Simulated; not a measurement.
# Be2Sn2, a composed functional: a self-consistent calculation at fixed positions

Program: an electronic-structure code (development build), plane waves with its own PAW datasets. The cell is a known structure type with other elements put in, then strained and with its atoms displaced. It was generated, and needn't be a real material.

## Input

Lengths are in Å, energies in eV and positions fractional. Keys for the starting density, mixing and convergence are left out.

```yaml
crystal:
  lattice:
    - [1.945785, 3.346449, 0.023265]
    - [-1.94019, 3.343218, 0.027456]
    - [-0.00556, 0.03885, 5.128139]
  atoms:
    - { symbol: Be, position: [0.000388, 0.028779, 0.995472] }
    - { symbol: Be, position: [0.978212, 0.021508, 0.488621] }
    - { symbol: Sn, position: [0.357205, 0.303738, 0.229356] }
    - { symbol: Sn, position: [0.65653, 0.682226, 0.748695] }
kpoints:
  mp_grid: { grid: [5, 5, 4], shift: [0.5, 0.5, 0.0] }
magnetization:
  spin_polarized: false
scf:
  occupations: { method: cold, width: 0.0248 }
  lower_state_search: "off"
hamiltonian:
  pseudopotentials: { kind: paw }
  xc: { exchange: { pbe: 0.55, rpbe: 0.45 }, correlation: lyp }
basis:
  ecutwfc: 420
```

## Result

- Free energy: -12232.4195 eV per cell, -3058.1049 eV per atom (its zero depends on the PAW datasets)
- Energy extrapolated to zero smearing: -12232.4194 eV per cell
- Valence electrons: 32
- k-points at the start of the run: 51
- Spin: not polarised

Electrons near each atom are the smooth valence density's integral over a sphere (radii in Å: Be 1.31, Sn 1.40). The spheres may overlap, only waves up to 11 Å⁻¹ are summed, and the values aren't ionic charges.

| Atom | Electrons |
|---|---|
| Be 1 | 2.04 |
| Be 2 | 1.91 |
| Sn 3 | 12.43 |
| Sn 4 | 12.40 |

Long-wave Fourier components of the smooth valence density, as its integral over the cell times exp(-iG·r), in electrons:

| h k l | d, Å | Re | Im |
|---|---|---|---|
| 0 0 1 | 5.128 | 1.38 | 0.04 |
| 1 0 0 | 3.363 | -8.99 | 0.57 |
| 0 1 0 | 3.358 | -5.13 | -0.57 |
| 1 1 0 | 3.345 | -7.93 | -0.15 |
| 0 1 1 | 2.821 | -14.6 | -1.71 |
| 1 1 1 | 2.821 | 12.6 | 0.74 |
| 1 0 1 | 2.819 | -13.0 | -0.44 |
| 1 0 -1 | 2.804 | 11.8 | -1.39 |
| 0 1 -1 | 2.797 | 13.9 | -0.36 |
| 1 1 -1 | 2.782 | -13.4 | 0.82 |
| 0 0 2 | 2.564 | -13.2 | -1.86 |
| 1 1 2 | 2.050 | 6.78 | 0.95 |
| 0 1 2 | 2.047 | 2.83 | 0.47 |
| 1 0 2 | 2.045 | 5.26 | 0.50 |

This state isn't known to be the ground state.
